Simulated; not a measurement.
# Ni4PtSn, r2SCAN: a self-consistent calculation at fixed positions

Program: an electronic-structure code (development build), plane waves with its own PAW datasets. The cell is a known structure type with other elements put in, at an estimated volume. It was generated, and needn't be a real material.

## Input

Lengths are in Å, energies in eV and positions fractional. Keys for the starting density, mixing and convergence are left out.

```yaml
crystal:
  lattice:
    - [0.0, 3.378709, 3.378709]
    - [3.378709, 0.0, 3.378709]
    - [3.378709, 3.378709, 0.0]
  atoms:
    - { symbol: Ni, position: [0.625, 0.625, 0.625] }
    - { symbol: Ni, position: [0.125, 0.625, 0.625] }
    - { symbol: Ni, position: [0.625, 0.625, 0.125] }
    - { symbol: Ni, position: [0.625, 0.125, 0.625] }
    - { symbol: Pt, position: [0.0, 0.0, 0.0] }
    - { symbol: Sn, position: [0.25, 0.25, 0.25] }
kpoints:
  mp_grid: { grid: [5, 5, 5], shift: [0.0, 0.0, 0.0] }
magnetization:
  spin_polarized: false
scf:
  occupations: { method: fermi_dirac, width: 0.0374 }
  lower_state_search: "off"
hamiltonian:
  pseudopotentials: { kind: paw }
  xc: r2scan
basis:
  ecutwfc: 500
```

## Result

- Free energy: -41956.6668 eV per cell, -6992.7778 eV per atom (its zero depends on the PAW datasets)
- Energy extrapolated to zero smearing: -41956.6378 eV per cell
- Valence electrons: 104
- k-points at the start of the run: 10
- Spin: not polarised

Electrons near each atom are the smooth valence density's integral over a sphere (radii in Å: Ni 1.38, Pt 1.40, Sn 1.40). The spheres may overlap, only waves up to 11 Å⁻¹ are summed, and the values aren't ionic charges.

| Atom | Electrons |
|---|---|
| Ni 1 | 17.92 |
| Ni 2 | 17.92 |
| Ni 3 | 17.92 |
| Ni 4 | 17.92 |
| Pt 5 | 17.04 |
| Sn 6 | 12.34 |

Long-wave Fourier components of the smooth valence density, as its integral over the cell times exp(-iG·r), in electrons:

| h k l | d, Å | Re | Im |
|---|---|---|---|
| 0 0 1 | 3.901 | -8.18 | 11.6 |
| 0 1 0 | 3.901 | -8.18 | 11.6 |
| 1 0 0 | 3.901 | -8.18 | 11.6 |
| 1 1 1 | 3.901 | -8.18 | -11.6 |
| 0 1 1 | 3.379 | 3.12 | 0.00 |
| 1 0 1 | 3.379 | 3.12 | 0.00 |
| 1 1 0 | 3.379 | 3.12 | 0.00 |
| 0 1 -1 | 2.389 | 14.9 | 0.00 |
| 1 0 -1 | 2.389 | 14.9 | 0.00 |
| 1 1 2 | 2.389 | 14.9 | 0.00 |
| 1 2 1 | 2.389 | 14.9 | 0.00 |
| 1 -1 0 | 2.389 | 14.9 | 0.00 |
| 2 1 1 | 2.389 | 14.9 | 0.00 |
| 0 1 2 | 2.037 | 21.6 | 20.4 |

This state isn't known to be the ground state.
